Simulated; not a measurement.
# HgSc, PBE: a self-consistent calculation at fixed positions

Program: an electronic-structure code (development build), plane waves with its own PAW datasets. The cell is a known structure type with other elements put in, then strained and with its atoms displaced. It was generated, and needn't be a real material.

## Input

Lengths are in Å, energies in eV and positions fractional. Keys for the starting density, mixing and convergence are left out.

```yaml
crystal:
  lattice:
    - [3.689436, 0.044615, 0.101929]
    - [0.044615, 3.628547, 0.112593]
    - [0.101929, 0.112593, 3.651868]
  atoms:
    - { symbol: Hg, position: [0.481424, 0.425759, 0.39468] }
    - { symbol: Sc, position: [0.03083, 0.044348, 0.965598] }
kpoints:
  mp_grid: { grid: [5, 5, 5], shift: [0.0, 0.5, 0.5] }
magnetization:
  spin_polarized: false
scf:
  occupations: { method: fermi_dirac, width: 0.0157 }
  lower_state_search: "off"
hamiltonian:
  pseudopotentials: { kind: paw }
  xc: pbe
basis:
  ecutwfc: 420
```

## Result

- Free energy: -15949.8116 eV per cell, -7974.9058 eV per atom (its zero depends on the PAW datasets)
- Energy extrapolated to zero smearing: -15949.8107 eV per cell
- Valence electrons: 31
- k-points at the start of the run: 63
- Spin: not polarised

Electrons near each atom are the smooth valence density's integral over a sphere (radii in Å: Hg 1.40, Sc 1.40). The spheres may overlap, only waves up to 11 Å⁻¹ are summed, and the values aren't ionic charges.

| Atom | Electrons |
|---|---|
| Hg 1 | 18.67 |
| Sc 2 | 9.38 |

Long-wave Fourier components of the smooth valence density, as its integral over the cell times exp(-iG·r), in electrons:

| h k l | d, Å | Re | Im |
|---|---|---|---|
| 1 0 0 | 3.684 | -7.24 | -3.11 |
| 0 0 1 | 3.643 | -4.26 | -7.30 |
| 0 1 0 | 3.623 | -5.88 | -8.48 |
| 1 0 1 | 2.664 | 13.6 | 7.94 |
| 0 1 1 | 2.651 | 10.3 | 9.67 |
| 1 1 0 | 2.612 | 14.0 | 3.51 |
| 1 -1 0 | 2.555 | 15.4 | -3.20 |
| 1 0 -1 | 2.523 | 13.9 | -7.56 |
| 0 1 -1 | 2.494 | 14.8 | -4.51 |
| 1 1 1 | 2.211 | 1.75 | -9.64 |
| 1 -1 -1 | 2.097 | 0.00 | 6.41 |
| 1 -1 1 | 2.087 | -3.62 | -1.20 |
| 1 1 -1 | 2.044 | -4.62 | -2.08 |
| 2 0 0 | 1.842 | 9.88 | 0.19 |

This state isn't known to be the ground state.
